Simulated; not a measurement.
# Cs2O2Ni, PBE: a self-consistent calculation at fixed positions

Program: an electronic-structure code (development build), plane waves with its own PAW datasets. The cell is a known structure type with other elements put in, at an estimated volume. It was generated, and needn't be a real material.

## Input

Lengths are in Å, energies in eV and positions fractional. Keys for the starting density, mixing and convergence are left out.

```yaml
crystal:
  lattice:
    - [0.0, 4.246599, 0.0]
    - [4.246599, 0.0, 0.0]
    - [2.123299, 2.123299, -6.700167]
  atoms:
    - { symbol: Cs, position: [0.3451, 0.3451, 0.3098] }
    - { symbol: Cs, position: [0.6549, 0.6549, 0.6902] }
    - { symbol: O, position: [0.1273, 0.1273, 0.7454] }
    - { symbol: O, position: [0.8727, 0.8727, 0.2546] }
    - { symbol: Ni, position: [0.0, 0.0, 0.0] }
kpoints:
  mp_grid: { grid: [5, 5, 3], shift: [0.0, 0.0, 0.0] }
magnetization:
  spin_polarized: false
scf:
  occupations: { method: fermi_dirac }
  lower_state_search: "off"
hamiltonian:
  pseudopotentials: { kind: paw }
  xc: pbe
basis:
  ecutwfc: 420
```

## Result

- Free energy: -18316.1724 eV per cell, -3663.2345 eV per atom (its zero depends on the PAW datasets)
- Energy extrapolated to zero smearing: -18316.0543 eV per cell
- Valence electrons: 48
- k-points at the start of the run: 24
- Spin: not polarised

Electrons near each atom are the smooth valence density's integral over a sphere (radii in Å: Cs 1.40, O 0.95, Ni 1.38). The spheres may overlap, only waves up to 11 Å⁻¹ are summed, and the values aren't ionic charges.

| Atom | Electrons |
|---|---|
| Cs 1 | 6.73 |
| Cs 2 | 6.73 |
| O 3 | 5.61 |
| O 4 | 5.61 |
| Ni 5 | 18.59 |

Long-wave Fourier components of the smooth valence density, as its integral over the cell times exp(-iG·r), in electrons:

| h k l | d, Å | Re | Im |
|---|---|---|---|
| 0 0 1 | 6.700 | 11.4 | 0.00 |
| 0 1 0 | 4.048 | 17.1 | 0.00 |
| 0 1 1 | 4.048 | 17.1 | 0.00 |
| 1 0 0 | 4.048 | 17.1 | 0.00 |
| 1 0 1 | 4.048 | 17.1 | 0.00 |
| 0 0 2 | 3.350 | -0.81 | 0.00 |
| 0 1 2 | 3.078 | 13.1 | 0.00 |
| 0 1 -1 | 3.078 | 13.1 | 0.00 |
| 1 0 2 | 3.078 | 13.1 | 0.00 |
| 1 0 -1 | 3.078 | 13.1 | 0.00 |
| 1 -1 0 | 3.003 | 28.5 | 0.00 |
| 1 1 1 | 3.003 | 28.5 | 0.00 |
| 1 1 2 | 2.740 | 10.7 | 0.00 |
| 1 -1 1 | 2.740 | 10.7 | 0.00 |

This state isn't known to be the ground state.
